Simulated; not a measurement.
# K2H2Te4, B3LYP: a self-consistent calculation at fixed positions

Program: an electronic-structure code (development build), plane waves with its own PAW datasets. The cell is a known structure type with other elements put in, at an estimated volume. It was generated, and needn't be a real material.

## Input

Lengths are in Å, energies in eV and positions fractional. Keys for the starting density, mixing and convergence are left out.

```yaml
crystal:
  lattice:
    - [-3.366679, 3.366679, 4.043578]
    - [3.366679, -3.366679, 4.043578]
    - [3.366679, 3.366679, -4.043578]
  atoms:
    - { symbol: K, position: [0.25, 0.25, 0.0] }
    - { symbol: K, position: [0.75, 0.75, 0.0] }
    - { symbol: H, position: [0.5, 0.0, 0.5] }
    - { symbol: H, position: [0.0, 0.5, 0.5] }
    - { symbol: Te, position: [0.6408, 0.1408, 0.7816] }
    - { symbol: Te, position: [0.1408, 0.3592, 0.5] }
    - { symbol: Te, position: [0.3592, 0.8592, 0.2184] }
    - { symbol: Te, position: [0.8592, 0.6408, 0.5] }
kpoints:
  mp_grid: { grid: [2, 2, 3], shift: [0, 0, 0] }
magnetization:
  spin_polarized: false
scf:
  occupations: { method: gaussian, width: 0.1749 }
hamiltonian:
  pseudopotentials: { kind: paw }
  xc: b3lyp
basis:
  ecutwfc: 420
```

## Result

The hybrid ran on the mesh above. Its free energy and density were then corrected to a 4×4×4 mesh, by adding the change that a BLYP run showed between the two meshes.

- Free energy: -31088.7571 eV per cell, -3886.0946 eV per atom (its zero depends on the PAW datasets)
- Valence electrons: 84
- k-points at the start of the run: 6
- Spin: not polarised

Electrons near each atom are the smooth valence density's integral over a sphere (radii in Å: K 1.40, H 0.66, Te 1.40). The spheres may overlap, only waves up to 11 Å⁻¹ are summed, and the values aren't ionic charges.

| Atom | Electrons |
|---|---|
| K 1 | 7.94 |
| K 2 | 7.94 |
| H 3 | 1.26 |
| H 4 | 1.26 |
| Te 5 | 14.64 |
| Te 6 | 14.63 |
| Te 7 | 14.64 |
| Te 8 | 14.63 |

Long-wave Fourier components of the smooth valence density, as its integral over the cell times exp(-iG·r), in electrons:

| h k l | d, Å | Re | Im |
|---|---|---|---|
| 0 0 1 | 4.761 | -8.06 | 0.00 |
| 1 -1 0 | 4.761 | -8.07 | 0.00 |
| 1 1 -1 | 4.044 | 35.2 | 0.00 |
| 1 -1 1 | 3.367 | 4.34 | 0.00 |
| 1 -1 -1 | 3.367 | 4.34 | 0.00 |
| 0 2 -1 | 3.082 | -26.9 | 0.00 |
| 1 1 0 | 3.082 | -26.9 | 0.00 |
| 1 1 -2 | 3.082 | -26.9 | 0.00 |
| 2 0 -1 | 3.082 | -26.9 | 0.00 |
| 0 1 1 | 2.822 | 27.4 | 0.00 |
| 0 1 -2 | 2.822 | -27.3 | 0.00 |
| 1 0 1 | 2.822 | -27.4 | 0.00 |
| 1 0 -2 | 2.822 | 27.3 | 0.00 |
| 1 -2 0 | 2.822 | -27.4 | 0.00 |

This state isn't known to be the ground state.
